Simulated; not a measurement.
# Si2Sb2Zr2, HSE06: a self-consistent calculation at fixed positions

Program: an electronic-structure code (development build), plane waves with its own PAW datasets. The cell is a known structure type with other elements put in, at an estimated volume. It was generated, and needn't be a real material.

## Input

Lengths are in Å, energies in eV and positions fractional. Keys for the starting density, mixing and convergence are left out.

```yaml
crystal:
  lattice:
    - [3.762499, 0.0, 0.0]
    - [0.0, 3.762499, 0.0]
    - [0.0, 0.0, 8.553061]
  atoms:
    - { symbol: Si, position: [0.0, 0.0, 0.0] }
    - { symbol: Si, position: [0.5, 0.5, 0.0] }
    - { symbol: Sb, position: [0.0, 0.5, 0.622] }
    - { symbol: Sb, position: [0.5, 0.0, 0.378] }
    - { symbol: Zr, position: [0.0, 0.5, 0.271] }
    - { symbol: Zr, position: [0.5, 0.0, 0.729] }
kpoints:
  mp_grid: { grid: [3, 3, 2], shift: [0, 0, 0] }
magnetization:
  spin_polarized: false
scf:
  occupations: { method: fermi_dirac, width: 0.1067 }
hamiltonian:
  pseudopotentials: { kind: paw }
  xc: hse06
basis:
  ecutwfc: 420
```

## Result

The hybrid ran on the mesh above. Its free energy and density were then corrected to a 5×5×2 mesh, by adding the change that a PBE run showed between the two meshes.

- Free energy: -22625.4647 eV per cell, -3770.9108 eV per atom (its zero depends on the PAW datasets)
- Valence electrons: 62
- k-points at the start of the run: 6
- Spin: not polarised

Electrons near each atom are the smooth valence density's integral over a sphere (radii in Å: Si 1.40, Sb 1.40, Zr 1.40). The spheres may overlap, only waves up to 11 Å⁻¹ are summed, and the values aren't ionic charges.

| Atom | Electrons |
|---|---|
| Si 1 | 3.23 |
| Si 2 | 3.23 |
| Sb 3 | 13.38 |
| Sb 4 | 13.38 |
| Zr 5 | 10.11 |
| Zr 6 | 10.11 |

Long-wave Fourier components of the smooth valence density, as its integral over the cell times exp(-iG·r), in electrons:

| h k l | d, Å | Re | Im |
|---|---|---|---|
| 0 0 1 | 8.553 | -16.0 | 0.00 |
| 0 0 2 | 4.277 | -10.8 | 0.00 |
| 0 1 1 | 3.444 | 0.00 | -0.22 |
| 0 1 -1 | 3.444 | 0.00 | 0.22 |
| 1 0 1 | 3.444 | 0.00 | 0.22 |
| 1 0 -1 | 3.444 | 0.00 | -0.22 |
| 0 0 3 | 2.851 | 17.3 | 0.00 |
| 0 1 2 | 2.825 | 0.00 | 14.0 |
| 0 1 -2 | 2.825 | 0.00 | -14.0 |
| 1 0 2 | 2.825 | 0.00 | -14.0 |
| 1 0 -2 | 2.825 | 0.00 | 14.0 |
| 1 1 0 | 2.660 | -24.5 | 0.00 |
| 1 -1 0 | 2.660 | -24.5 | 0.00 |
| 1 1 1 | 2.540 | 13.3 | 0.00 |

This state isn't known to be the ground state.
